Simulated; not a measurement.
# Dy2Ru6B4, a composed functional: a self-consistent calculation at fixed positions

Program: an electronic-structure code (development build), plane waves with its own PAW datasets. The cell is a slab in vacuum. It was generated, and needn't be a real material.

## Input

Lengths are in Å, energies in eV and positions fractional. Keys for the starting density, mixing and convergence are left out.

```yaml
crystal:
  lattice:
    - [3.032717, 0.0, 0.0]
    - [-0.063287, -5.441967, 0.0]
    - [0.0, 0.0, 16.972274]
  atoms:
    - { symbol: Dy, position: [0.994207, 0.711772, 0.165094] }
    - { symbol: Dy, position: [0.963422, 0.216086, 0.436364] }
    - { symbol: Ru, position: [0.496539, 0.971825, 0.019503] }
    - { symbol: Ru, position: [0.491241, 0.470278, 0.302249] }
    - { symbol: Ru, position: [0.484571, 0.447611, 0.02571] }
    - { symbol: Ru, position: [0.484263, 0.977584, 0.30805] }
    - { symbol: Ru, position: [0.497504, 0.206182, 0.165256] }
    - { symbol: Ru, position: [0.489053, 0.700128, 0.449467] }
    - { symbol: B, position: [0.006196, 0.211426, 0.24672] }
    - { symbol: B, position: [0.053526, 0.717335, 0.535228] }
    - { symbol: B, position: [0.004231, 0.204321, 0.074749] }
    - { symbol: B, position: [0.952954, 0.703821, 0.349647] }
kpoints:
  mp_grid: { grid: [6, 4, 1], shift: [0.0, 0.0, 0.0] }
magnetization:
  spin_polarized: false
scf:
  occupations: { method: fermi_dirac, width: 0.0523 }
  lower_state_search: "off"
hamiltonian:
  pseudopotentials: { kind: paw }
  xc: { exchange: { b88: 0.59, rpw86: 0.41 }, correlation: lda }
basis:
  ecutwfc: 420
```

## Result

- Free energy: -57819.8999 eV per cell, -4818.3250 eV per atom (its zero depends on the PAW datasets)
- Energy extrapolated to zero smearing: -57819.7412 eV per cell
- Valence electrons: 148
- k-points at the start of the run: 14
- Spin: not polarised

Electrons near each atom are the smooth valence density's integral over a sphere (radii in Å: Dy 1.40, Ru 1.40, B 1.15). The spheres may overlap, only waves up to 11 Å⁻¹ are summed, and the values aren't ionic charges.

| Atom | Electrons |
|---|---|
| Dy 1 | 18.02 |
| Dy 2 | 18.04 |
| Ru 3 | 15.11 |
| Ru 4 | 15.58 |
| Ru 5 | 15.15 |
| Ru 6 | 15.50 |
| Ru 7 | 15.74 |
| Ru 8 | 15.48 |
| B 9 | 3.28 |
| B 10 | 2.58 |
| B 11 | 3.23 |
| B 12 | 3.17 |

Long-wave Fourier components of the smooth valence density, as its integral over the cell times exp(-iG·r), in electrons:

| h k l | d, Å | Re | Im |
|---|---|---|---|
| 0 0 1 | 16.972 | 3.51 | -83.0 |
| 0 0 2 | 8.486 | 14.8 | 2.69 |
| 0 0 3 | 5.657 | 4.29 | -24.8 |
| 0 1 0 | 5.442 | -0.27 | -2.82 |
| 0 1 1 | 5.182 | -0.42 | -2.53 |
| 0 1 -1 | 5.182 | 4.54 | -3.06 |
| 0 1 2 | 4.581 | 3.78 | -0.65 |
| 0 1 -2 | 4.581 | -3.37 | -2.69 |
| 0 0 4 | 4.243 | 14.5 | 8.75 |
| 0 1 3 | 3.922 | -2.58 | -6.31 |
| 0 1 -3 | 3.922 | 8.32 | -6.02 |
| 0 0 5 | 3.394 | 10.4 | -12.0 |
| 0 1 4 | 3.346 | -0.34 | -0.55 |
| 0 1 -4 | 3.346 | -1.15 | -1.26 |

This state isn't known to be the ground state.
